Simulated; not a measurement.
# Te2Ag2, PBE: a self-consistent calculation at fixed positions

Program: an electronic-structure code (development build), plane waves with its own PAW datasets. The cell is a known structure type with other elements put in, at an estimated volume. It was generated, and needn't be a real material.

## Input

Lengths are in Å, energies in eV and positions fractional. Keys for the starting density, mixing and convergence are left out.

```yaml
crystal:
  lattice:
    - [3.436196, 0.0, 0.0]
    - [-1.718098, 2.975849, 0.0]
    - [-1.718098, 0.99195, 10.348997]
  atoms:
    - { symbol: Te, position: [0.37457, 0.62543, 0.12371] }
    - { symbol: Te, position: [0.62543, 0.37457, 0.87629] }
    - { symbol: Ag, position: [0.8782, 0.1218, 0.6346] }
    - { symbol: Ag, position: [0.1218, 0.8782, 0.3654] }
kpoints:
  mp_grid: { grid: [6, 6, 2], shift: [0.5, 0.5, 0.5] }
magnetization:
  spin_polarized: false
scf:
  occupations: { method: gaussian, width: 0.0854 }
  lower_state_search: "off"
hamiltonian:
  pseudopotentials: { kind: paw }
  xc: pbe
basis:
  ecutwfc: 420
```

## Result

- Free energy: -29139.3877 eV per cell, -7284.8469 eV per atom (its zero depends on the PAW datasets)
- Energy extrapolated to zero smearing: -29139.3851 eV per cell
- Valence electrons: 70
- k-points at the start of the run: 21
- Spin: not polarised

Electrons near each atom are the smooth valence density's integral over a sphere (radii in Å: Te 1.40, Ag 1.40). The spheres may overlap, only waves up to 11 Å⁻¹ are summed, and the values aren't ionic charges.

| Atom | Electrons |
|---|---|
| Te 1 | 13.94 |
| Te 2 | 13.94 |
| Ag 3 | 17.80 |
| Ag 4 | 17.80 |

Long-wave Fourier components of the smooth valence density, as the integral over the cell of the density times exp(-iG·r), in electrons:

| h k l | d, Å | Re | Im |
|---|---|---|---|
| 0 0 1 | 10.349 | -2.65 | 0.00 |
| 0 0 2 | 5.175 | -3.52 | 0.00 |
| 0 0 3 | 3.450 | 8.37 | 0.00 |
| 1 0 0 | 2.962 | 5.01 | 0.00 |
| 0 1 0 | 2.962 | 5.01 | 0.00 |
| 1 -1 -1 | 2.962 | 5.01 | 0.00 |
| 0 1 1 | 2.923 | 0.92 | 0.00 |
| 1 0 -1 | 2.923 | 0.92 | 0.00 |
| 1 -1 0 | 2.923 | 0.92 | 0.00 |
| 0 1 -1 | 2.779 | -41.1 | 0.00 |
| 1 0 1 | 2.779 | -41.1 | 0.00 |
| 1 -1 -2 | 2.779 | -41.1 | 0.00 |
| 1 0 -2 | 2.684 | -6.20 | 0.00 |
| 0 1 2 | 2.684 | -6.20 | 0.00 |

This state isn't known to be the ground state.
